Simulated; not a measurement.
# Li2AgSn, a composed functional: a self-consistent calculation at fixed positions

Program: an electronic-structure code (development build), plane waves with its own PAW datasets. The cell is strained, with displaced atoms. It was generated, and needn't be a real material.

## Input

Lengths are in Å, energies in eV and positions fractional. Keys for the starting density, mixing and convergence are left out.

```yaml
crystal:
  lattice:
    - [-0.042839, 3.309754, 3.294445]
    - [3.301504, -0.054767, 3.306373]
    - [3.247953, 3.268131, -0.001216]
  atoms:
    - { symbol: Li, position: [0.498803, 0.503014, 0.498092] }
    - { symbol: Ag, position: [0.737101, 0.759462, 0.778306] }
    - { symbol: Li, position: [0.243043, 0.255105, 0.25444] }
    - { symbol: Sn, position: [0.009171, 0.00384, 0.983638] }
kpoints:
  mp_grid: { grid: [5, 5, 5], shift: [0.0, 0.5, 0.5] }
magnetization:
  spin_polarized: false
scf:
  occupations: { method: fermi_dirac }
  lower_state_search: "off"
hamiltonian:
  pseudopotentials: { kind: paw }
  xc: { exchange: r2scan, correlation: pbesol }
basis:
  ecutwfc: 500
```

## Result

- Free energy: -14072.6391 eV per cell, -3518.1598 eV per atom (its zero depends on the PAW datasets)
- Energy extrapolated to zero smearing: -14072.6169 eV per cell
- Valence electrons: 39
- k-points at the start of the run: 63
- Spin: not polarised

Electrons near each atom are the smooth valence density's integral over a sphere (radii in Å: Li 1.40, Ag 1.40, Sn 1.40). The spheres may overlap, only waves up to 11 Å⁻¹ are summed, and the values aren't ionic charges.

| Atom | Electrons |
|---|---|
| Li 1 | 2.59 |
| Ag 2 | 18.13 |
| Li 3 | 2.67 |
| Sn 4 | 12.31 |

Long-wave Fourier components of the smooth valence density, as the integral over the cell of the density times exp(-iG·r), in electrons:

| h k l | d, Å | Re | Im |
|---|---|---|---|
| 0 1 0 | 3.862 | 8.59 | 12.4 |
| 1 0 0 | 3.843 | 6.65 | 12.0 |
| 0 0 1 | 3.779 | 10.1 | 13.2 |
| 1 1 1 | 3.777 | 5.42 | -12.1 |
| 1 0 1 | 3.315 | -4.62 | 1.72 |
| 1 1 0 | 3.301 | -4.69 | -1.07 |
| 0 1 1 | 3.295 | -4.30 | 3.97 |
| 1 -1 0 | 2.372 | 19.7 | 1.39 |
| 0 1 -1 | 2.344 | 19.5 | 0.34 |
| 1 2 1 | 2.336 | 19.3 | -2.29 |
| 2 1 1 | 2.335 | 19.5 | -0.93 |
| 1 0 -1 | 2.328 | 19.1 | 1.68 |
| 1 1 2 | 2.304 | 18.7 | -2.55 |
| 1 -1 1 | 2.016 | 4.12 | 7.23 |

This state isn't known to be the ground state.
